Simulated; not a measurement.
# I8Pr2Ni2, a composed functional: a self-consistent calculation at fixed positions

Program: an electronic-structure code (development build), plane waves with its own PAW datasets. The cell is a known structure type with other elements put in, then strained and with its atoms displaced. It was generated, and needn't be a real material.

## Input

Lengths are in Å, energies in eV and positions fractional. Keys for the starting density, mixing and convergence are left out.

```yaml
crystal:
  lattice:
    - [-1.571114, -0.034372, 8.044506]
    - [6.969547, 0.053722, -0.011465]
    - [2.75295, 6.929472, 3.996801]
  atoms:
    - { symbol: I, position: [0.267225, 0.494625, 0.875215] }
    - { symbol: I, position: [0.8702, 0.122373, 0.883525] }
    - { symbol: I, position: [0.714734, 0.495746, 0.146227] }
    - { symbol: I, position: [0.12503, 0.850066, 0.130633] }
    - { symbol: I, position: [0.795268, 0.712891, 0.653516] }
    - { symbol: I, position: [0.556092, 0.159191, 0.632798] }
    - { symbol: I, position: [0.207295, 0.294986, 0.362379] }
    - { symbol: I, position: [0.445611, 0.861939, 0.352744] }
    - { symbol: Pr, position: [0.486534, 0.760229, 0.004545] }
    - { symbol: Pr, position: [0.499119, 0.241131, 0.004552] }
    - { symbol: Ni, position: [0.122956, 0.894306, 0.732538] }
    - { symbol: Ni, position: [0.877269, 0.133096, 0.26732] }
kpoints:
  mp_grid: { grid: [3, 3, 3], shift: [0.0, 0.0, 0.5] }
magnetization:
  spin_polarized: false
scf:
  occupations: { method: fermi_dirac }
  lower_state_search: standard
hamiltonian:
  pseudopotentials: { kind: paw }
  xc: { exchange: r2scan, correlation: pbe }
basis:
  ecutwfc: 500
```

## Result

- Free energy: -85809.9916 eV per cell, -7150.8326 eV per atom (its zero depends on the PAW datasets)
- Energy extrapolated to zero smearing: -85809.5050 eV per cell
- Valence electrons: 198
- k-points at the start of the run: 14
- Spin: not polarised

Electrons near each atom are the smooth valence density's integral over a sphere (radii in Å: I 1.40, Pr 1.40, Ni 1.38). The spheres may overlap, only waves up to 11 Å⁻¹ are summed, and the values aren't ionic charges.

| Atom | Electrons |
|---|---|
| I 1 | 15.17 |
| I 2 | 15.14 |
| I 3 | 15.17 |
| I 4 | 15.16 |
| I 5 | 15.13 |
| I 6 | 15.13 |
| I 7 | 15.13 |
| I 8 | 15.15 |
| Pr 9 | 10.42 |
| Pr 10 | 10.39 |
| Ni 11 | 16.82 |
| Ni 12 | 16.80 |

Long-wave Fourier components of the smooth valence density, as its integral over the cell times exp(-iG·r), in electrons:

| h k l | d, Å | Re | Im |
|---|---|---|---|
| 1 0 0 | 6.970 | -1.29 | -0.85 |
| 1 0 1 | 6.936 | 0.52 | 1.50 |
| 0 0 1 | 6.919 | 21.4 | -2.88 |
| 0 1 1 | 6.165 | -24.6 | 5.29 |
| 0 1 0 | 6.096 | 25.1 | -2.28 |
| 1 -1 0 | 5.790 | 2.86 | -0.71 |
| 1 1 1 | 4.774 | 0.92 | 0.10 |
| 1 -1 -1 | 4.476 | -15.3 | -2.74 |
| 1 -1 1 | 4.406 | 14.4 | 8.35 |
| 2 0 1 | 4.021 | 8.36 | 0.04 |
| 1 0 -1 | 4.011 | 1.39 | -2.73 |
| 1 0 2 | 3.992 | 0.15 | -1.66 |
| 1 1 2 | 3.941 | -21.3 | 3.30 |
| 1 1 0 | 3.917 | 26.3 | 1.48 |

This state isn't known to be the ground state.
